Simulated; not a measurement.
# Zn8Te8, a composed functional: a self-consistent calculation at fixed positions

Program: an electronic-structure code (development build), plane waves with its own PAW datasets. The cell is a slab in vacuum. It was generated, and needn't be a real material.

## Input

Lengths are in Å, energies in eV and positions fractional. Keys for the starting density, mixing and convergence are left out.

```yaml
crystal:
  lattice:
    - [4.275122, 0.0, 0.0]
    - [0.010009, 6.035194, 0.0]
    - [0.0, 0.0, 29.237944]
  atoms:
    - { symbol: Zn, position: [0.711705, 0.211048, 0.030373] }
    - { symbol: Zn, position: [0.17274, 0.707267, 0.105184] }
    - { symbol: Zn, position: [0.693016, 0.261215, 0.188346] }
    - { symbol: Zn, position: [0.314334, 0.770831, 0.251485] }
    - { symbol: Zn, position: [0.778601, 0.253027, 0.340681] }
    - { symbol: Zn, position: [0.208274, 0.741655, 0.402804] }
    - { symbol: Zn, position: [0.723868, 0.279541, 0.46959] }
    - { symbol: Zn, position: [0.138693, 0.730079, 0.552025] }
    - { symbol: Te, position: [0.725469, 0.767035, 0.02763] }
    - { symbol: Te, position: [0.22863, 0.272698, 0.109757] }
    - { symbol: Te, position: [0.715607, 0.815652, 0.183459] }
    - { symbol: Te, position: [0.311346, 0.235174, 0.266849] }
    - { symbol: Te, position: [0.840197, 0.669323, 0.328874] }
    - { symbol: Te, position: [0.253373, 0.273523, 0.404418] }
    - { symbol: Te, position: [0.797442, 0.73864, 0.477466] }
    - { symbol: Te, position: [0.265584, 0.261504, 0.550365] }
kpoints:
  mp_grid: { grid: [4, 3, 1], shift: [0.0, 0.0, 0.0] }
magnetization:
  spin_polarized: false
scf:
  occupations: { method: cold, width: 0.1491 }
  lower_state_search: "off"
hamiltonian:
  pseudopotentials: { kind: paw }
  xc:
    exchange: { pbe: { weight: 1.0, kappa: 0.615, mu: 0.1732 } }
    correlation: { pbe: { weight: 1.0, beta: 0.0618 } }
basis:
  ecutwfc: 420
```

## Result

- Free energy: -81873.7067 eV per cell, -5117.1067 eV per atom (its zero depends on the PAW datasets)
- Energy extrapolated to zero smearing: -81873.7023 eV per cell
- Valence electrons: 224
- k-points at the start of the run: 7
- Spin: not polarised

Electrons near each atom are the smooth valence density's integral over a sphere (radii in Å: Zn 1.40, Te 1.40). The spheres may overlap, only waves up to 11 Å⁻¹ are summed, and the values aren't ionic charges.

| Atom | Electrons |
|---|---|
| Zn 1 | 10.83 |
| Zn 2 | 10.89 |
| Zn 3 | 10.91 |
| Zn 4 | 10.93 |
| Zn 5 | 11.08 |
| Zn 6 | 10.97 |
| Zn 7 | 10.92 |
| Zn 8 | 10.89 |
| Te 9 | 13.97 |
| Te 10 | 14.02 |
| Te 11 | 14.07 |
| Te 12 | 14.01 |
| Te 13 | 14.09 |
| Te 14 | 14.10 |
| Te 15 | 14.07 |
| Te 16 | 13.92 |

Long-wave Fourier components of the smooth valence density, as its integral over the cell times exp(-iG·r), in electrons:

| h k l | d, Å | Re | Im |
|---|---|---|---|
| 0 0 1 | 29.238 | -32.5 | -111 |
| 0 0 2 | 14.619 | 29.5 | -11.0 |
| 0 0 3 | 9.746 | -14.7 | -19.2 |
| 0 0 4 | 7.309 | 14.2 | -22.3 |
| 0 1 0 | 6.035 | -8.04 | -2.65 |
| 0 1 1 | 5.911 | 10.1 | 8.23 |
| 0 1 -1 | 5.911 | 15.0 | 3.25 |
| 0 0 5 | 5.848 | 2.70 | -0.33 |
| 0 1 2 | 5.579 | -2.20 | -5.15 |
| 0 1 -2 | 5.579 | -7.47 | 10.2 |
| 0 1 3 | 5.131 | -3.64 | 6.23 |
| 0 1 -3 | 5.131 | -0.23 | -8.64 |
| 0 0 6 | 4.873 | 0.37 | -23.0 |
| 0 1 4 | 4.654 | 7.49 | 16.3 |

This state isn't known to be the ground state.
